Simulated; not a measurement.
# Pd6Pb4C2Be, a composed functional: a self-consistent calculation at fixed positions

Program: an electronic-structure code (development build), plane waves with its own PAW datasets. The cell is a crystal's, with a point defect. It was generated, and needn't be a real material.

## Input

Lengths are in Å, energies in eV and positions fractional. Keys for the starting density, mixing and convergence are left out.

```yaml
crystal:
  lattice:
    - [5.722744, 3.336592, -0.008571]
    - [5.708259, -3.31156, 0.010556]
    - [-0.000972, 0.016192, -5.635085]
  atoms:
    - { symbol: Pd, position: [0.939418, 0.047841, 0.99369] }
    - { symbol: Pd, position: [0.062015, 0.940008, 0.467041] }
    - { symbol: Pb, position: [0.652582, 0.979979, 0.684684] }
    - { symbol: Pb, position: [0.329123, 0.033211, 0.199894] }
    - { symbol: Pb, position: [0.025936, 0.337944, 0.69128] }
    - { symbol: Pb, position: [0.978338, 0.656562, 0.187358] }
    - { symbol: C, position: [0.313666, 0.701649, 0.815259] }
    - { symbol: C, position: [0.717774, 0.27346, 0.278282] }
    - { symbol: Pd, position: [0.43359, 0.324379, 0.007671] }
    - { symbol: Pd, position: [0.587465, 0.666691, 0.504251] }
    - { symbol: Pd, position: [0.685097, 0.559864, 0.008559] }
    - { symbol: Pd, position: [0.315255, 0.435147, 0.500702] }
    - { symbol: Be, position: [0.930897, 0.315697, 0.301593] }
kpoints:
  mp_grid: { grid: [3, 3, 3], shift: [0.5, 0.0, 0.5] }
magnetization:
  spin_polarized: false
scf:
  occupations: { method: fermi_dirac }
  lower_state_search: "off"
hamiltonian:
  pseudopotentials: { kind: paw }
  xc: { exchange: pbe, correlation: lda }
basis:
  ecutwfc: 420
```

## Result

- Free energy: -90760.7101 eV per cell, -6981.5931 eV per atom (its zero depends on the PAW datasets)
- Energy extrapolated to zero smearing: -90760.6252 eV per cell
- Valence electrons: 174
- k-points at the start of the run: 14
- Spin: not polarised

Electrons near each atom are the smooth valence density's integral over a sphere (radii in Å: Pd 1.40, Pb 1.40, C 1.06, Be 1.31). The spheres may overlap, only waves up to 11 Å⁻¹ are summed, and the values aren't ionic charges.

| Atom | Electrons |
|---|---|
| Pd 1 | 17.49 |
| Pd 2 | 17.46 |
| Pb 3 | 12.20 |
| Pb 4 | 12.28 |
| Pb 5 | 12.32 |
| Pb 6 | 12.30 |
| C 7 | 3.28 |
| C 8 | 3.67 |
| Pd 9 | 17.42 |
| Pd 10 | 17.43 |
| Pd 11 | 17.51 |
| Pd 12 | 17.41 |
| Be 13 | 3.17 |

Long-wave Fourier components of the smooth valence density, as its integral over the cell times exp(-iG·r), in electrons:

| h k l | d, Å | Re | Im |
|---|---|---|---|
| 1 0 0 | 5.758 | -1.32 | 1.55 |
| 0 1 0 | 5.736 | -6.38 | -2.35 |
| 1 1 0 | 5.715 | 9.22 | -0.83 |
| 0 0 1 | 5.635 | -0.20 | -5.63 |
| 1 0 1 | 4.037 | -7.95 | 13.1 |
| 0 1 -1 | 4.030 | -6.27 | -14.9 |
| 1 0 -1 | 4.018 | 7.64 | 20.2 |
| 1 1 -1 | 4.013 | 3.29 | 4.42 |
| 1 1 1 | 4.012 | 2.32 | -0.91 |
| 0 1 1 | 4.010 | 6.13 | -17.6 |
| 1 -1 0 | 3.324 | 39.7 | -2.20 |
| 2 1 0 | 3.312 | 38.3 | -0.92 |
| 1 2 0 | 3.300 | 36.3 | 2.20 |
| 2 0 0 | 2.879 | 17.5 | -1.78 |

This state isn't known to be the ground state.
